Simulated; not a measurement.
# Cu3S6Ru, r2SCAN: a self-consistent calculation at fixed positions

Program: an electronic-structure code (development build), plane waves with its own PAW datasets. The cell is a slab in vacuum. It was generated, and needn't be a real material.

## Input

Lengths are in Å, energies in eV and positions fractional. Keys for the starting density, mixing and convergence are left out.

```yaml
crystal:
  lattice:
    - [6.810448, 0.0, 0.0]
    - [-0.027935, 5.977401, 0.0]
    - [0.0, 0.0, 14.844503]
  atoms:
    - { symbol: Cu, position: [0.167389, 0.488053, 0.123276] }
    - { symbol: Cu, position: [0.253165, 0.956264, 0.230681] }
    - { symbol: S, position: [0.835964, 0.641344, 0.080041] }
    - { symbol: S, position: [0.085545, 0.595976, 0.277739] }
    - { symbol: S, position: [0.9407, 0.145881, 0.173835] }
    - { symbol: S, position: [0.578346, 0.784211, 0.265556] }
    - { symbol: S, position: [0.34854, 0.82014, 0.082068] }
    - { symbol: S, position: [0.480063, 0.285948, 0.173637] }
    - { symbol: Cu, position: [0.019576, 0.939465, 0.021039] }
    - { symbol: Ru, position: [0.538505, 0.465228, 0.025815] }
kpoints:
  mp_grid: { grid: [3, 3, 1], shift: [0.0, 0.5, 0.0] }
magnetization:
  spin_polarized: false
scf:
  occupations: { method: cold, width: 0.0251 }
  lower_state_search: "off"
hamiltonian:
  pseudopotentials: { kind: paw }
  xc: r2scan
basis:
  ecutwfc: 500
```

## Result

- Free energy: -31209.6700 eV per cell, -3120.9670 eV per atom (its zero depends on the PAW datasets)
- Energy extrapolated to zero smearing: -31209.6688 eV per cell
- Valence electrons: 109
- k-points at the start of the run: 5
- Spin: not polarised

Electrons near each atom are the smooth valence density's integral over a sphere (radii in Å: Cu 1.40, S 1.32, Ru 1.40). The spheres may overlap, only waves up to 11 Å⁻¹ are summed, and the values aren't ionic charges.

| Atom | Electrons |
|---|---|
| Cu 1 | 18.32 |
| Cu 2 | 18.21 |
| S 3 | 5.14 |
| S 4 | 4.96 |
| S 5 | 4.97 |
| S 6 | 4.84 |
| S 7 | 5.16 |
| S 8 | 5.00 |
| Cu 9 | 18.14 |
| Ru 10 | 14.71 |

Long-wave Fourier components of the smooth valence density, as its integral over the cell times exp(-iG·r), in electrons:

| h k l | d, Å | Re | Im |
|---|---|---|---|
| 0 0 1 | 14.845 | 63.4 | -64.3 |
| 0 0 2 | 7.422 | 3.46 | -46.5 |
| 1 0 0 | 6.810 | 11.6 | -30.8 |
| 1 0 1 | 6.190 | -17.4 | -16.2 |
| 1 0 -1 | 6.190 | 36.4 | -5.65 |
| 0 1 0 | 5.977 | 0.00 | 14.2 |
| 0 1 1 | 5.545 | 1.02 | 2.70 |
| 0 1 -1 | 5.545 | -14.6 | 8.15 |
| 1 0 2 | 5.018 | -11.9 | 9.07 |
| 1 0 -2 | 5.018 | 22.1 | 24.4 |
| 0 0 3 | 4.948 | 4.63 | -9.11 |
| 0 1 2 | 4.655 | -12.8 | 11.8 |
| 0 1 -2 | 4.655 | -10.6 | -10.2 |
| 1 -1 0 | 4.503 | 10.6 | -13.7 |

This state isn't known to be the ground state.
